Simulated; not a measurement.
# GdB6, PBE +U: a self-consistent calculation at fixed positions

Program: an electronic-structure code (development build), plane waves with its own PAW datasets. The cell is a known structure type with other elements put in, at an estimated volume. It was generated, and needn't be a real material.

## Input

Lengths are in Å, energies in eV and positions fractional. Keys for the starting density, mixing and convergence are left out.

```yaml
crystal:
  lattice:
    - [4.15319646, 0.0, 0.0]
    - [0.0, 4.15319646, 0.0]
    - [0.0, 0.0, 4.15319646]
  atoms:
    - { symbol: Gd, position: [0.0, 0.0, 0.0] }
    - { symbol: B, position: [0.5, 0.5, 0.2021] }
    - { symbol: B, position: [0.5, 0.5, 0.7979] }
    - { symbol: B, position: [0.2021, 0.5, 0.5] }
    - { symbol: B, position: [0.7979, 0.5, 0.5] }
    - { symbol: B, position: [0.5, 0.2021, 0.5] }
    - { symbol: B, position: [0.5, 0.7979, 0.5] }
kpoints:
  mp_grid: { grid: [4, 4, 4], shift: [0.0, 0.0, 0.0] }
magnetization:
  spin_polarized: true
scf:
  occupations: { method: fermi_dirac }
hamiltonian:
  pseudopotentials: { kind: paw }
  xc: pbe
  hubbard:
    projectors: all-electron-ortho-atomic
    sites: [{ species: Gd, l: f, u: 4.45, j: 0.71 }]
basis:
  ecutwfc: 420
```

## Result

- Free energy: -10270.5166 eV per cell, -1467.2167 eV per atom (its zero depends on the PAW datasets)
- Energy extrapolated to zero smearing: -10270.4916 eV per cell
- Valence electrons: 36
- k-points at the start of the run: 10
- Spin: collinear
- Total spin moment of the cell: about 7.0 μB

Electrons near each atom are the smooth valence density's integral over a sphere (radii in Å: Gd 1.40, B 1.15). The spheres may overlap, only waves up to 11 Å⁻¹ are summed, and the values aren't ionic charges. The spin moments are the program's own, from other spheres that don't overlap.

| Atom | Electrons | Spin moment, μB |
|---|---|---|
| Gd 1 | 15.56 | 6.98 |
| B 2 | 3.59 | 0.00 |
| B 3 | 3.59 | 0.00 |
| B 4 | 3.59 | 0.00 |
| B 5 | 3.59 | 0.00 |
| B 6 | 3.59 | 0.00 |
| B 7 | 3.59 | 0.00 |

Eigenvalues of the Hubbard occupation matrices (spin up; spin down):

- Gd 1 4f: 1.00 1.00 1.00 1.00 1.00 1.00 1.00; 0.01 0.01 0.01 0.01 0.02 0.02 0.02

Long-wave Fourier components of the smooth valence density, as its integral over the cell times exp(-iG·r), in electrons:

| h k l | d, Å | Re | Im |
|---|---|---|---|
| 0 0 1 | 4.153 | 6.00 | 0.00 |
| 0 1 0 | 4.153 | 6.00 | 0.00 |
| 1 0 0 | 4.153 | 6.00 | 0.00 |
| 0 1 1 | 2.937 | 11.2 | 0.00 |
| 0 1 -1 | 2.937 | 11.2 | 0.00 |
| 1 0 1 | 2.937 | 11.2 | 0.00 |
| 1 0 -1 | 2.937 | 11.2 | 0.00 |
| 1 1 0 | 2.937 | 11.2 | 0.00 |
| 1 -1 0 | 2.937 | 11.2 | 0.00 |
| 1 1 1 | 2.398 | 10.0 | 0.00 |
| 1 1 -1 | 2.398 | 10.0 | 0.00 |
| 1 -1 1 | 2.398 | 10.0 | 0.00 |
| 1 -1 -1 | 2.398 | 10.0 | 0.00 |
| 0 0 2 | 2.077 | 8.38 | 0.00 |

This state isn't known to be the ground state.
